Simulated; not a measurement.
# Mn6Ge4, r2SCAN: a self-consistent calculation at fixed positions

Program: an electronic-structure code (development build), plane waves with its own PAW datasets. The cell is a known structure type with other elements put in, at an estimated volume. It was generated, and needn't be a real material.

## Input

Lengths are in Å, energies in eV and positions fractional. Keys for the starting density, mixing and convergence are left out.

```yaml
crystal:
  lattice:
    - [5.578039, 0.0, 0.0]
    - [0.0, 5.578039, 0.0]
    - [0.0, 0.0, 5.578039]
  atoms:
    - { symbol: Mn, position: [0.0, 0.5, 0.5] }
    - { symbol: Mn, position: [0.0, 0.5, 0.0] }
    - { symbol: Mn, position: [0.5, 0.0, 0.5] }
    - { symbol: Mn, position: [0.0, 0.0, 0.5] }
    - { symbol: Mn, position: [0.5, 0.0, 0.0] }
    - { symbol: Mn, position: [0.5, 0.5, 0.0] }
    - { symbol: Ge, position: [0.25, 0.25, 0.25] }
    - { symbol: Ge, position: [0.25, 0.75, 0.75] }
    - { symbol: Ge, position: [0.75, 0.75, 0.25] }
    - { symbol: Ge, position: [0.75, 0.25, 0.75] }
kpoints:
  mp_grid: { grid: [3, 3, 3], shift: [0.5, 0.5, 0.5] }
magnetization:
  spin_polarized: false
scf:
  occupations: { method: cold, width: 0.0245 }
  lower_state_search: "off"
hamiltonian:
  pseudopotentials: { kind: paw }
  xc: r2scan
basis:
  ecutwfc: 500
```

## Result

- Free energy: -40624.3964 eV per cell, -4062.4396 eV per atom (its zero depends on the PAW datasets)
- Energy extrapolated to zero smearing: -40624.3958 eV per cell
- Valence electrons: 146
- k-points at the start of the run: 4
- Spin: not polarised

Electrons near each atom are the smooth valence density's integral over a sphere (radii in Å: Mn 1.40, Ge 1.40). The spheres may overlap, only waves up to 11 Å⁻¹ are summed, and the values aren't ionic charges.

| Atom | Electrons |
|---|---|
| Mn 1 | 14.54 |
| Mn 2 | 14.54 |
| Mn 3 | 14.54 |
| Mn 4 | 14.54 |
| Mn 5 | 14.54 |
| Mn 6 | 14.54 |
| Ge 7 | 13.31 |
| Ge 8 | 13.31 |
| Ge 9 | 13.31 |
| Ge 10 | 13.31 |

Long-wave Fourier components of the smooth valence density, as its integral over the cell times exp(-iG·r), in electrons:

| h k l | d, Å | Re | Im |
|---|---|---|---|
| 0 1 1 | 3.944 | -23.9 | 0.00 |
| 0 1 -1 | 3.944 | -23.9 | 0.00 |
| 1 0 1 | 3.944 | -23.9 | 0.00 |
| 1 0 -1 | 3.944 | -23.9 | 0.00 |
| 1 1 0 | 3.944 | -23.9 | 0.00 |
| 1 -1 0 | 3.944 | -23.9 | 0.00 |
| 1 1 1 | 3.220 | 0.00 | 40.2 |
| 1 1 -1 | 3.220 | 0.00 | -40.2 |
| 1 -1 1 | 3.220 | 0.00 | -40.2 |
| 1 -1 -1 | 3.220 | 0.00 | 40.2 |
| 0 0 2 | 2.789 | 22.3 | 0.00 |
| 0 2 0 | 2.789 | 22.3 | 0.00 |
| 2 0 0 | 2.789 | 22.3 | 0.00 |
| 1 1 2 | 2.277 | -16.8 | 0.00 |

This state isn't known to be the ground state.
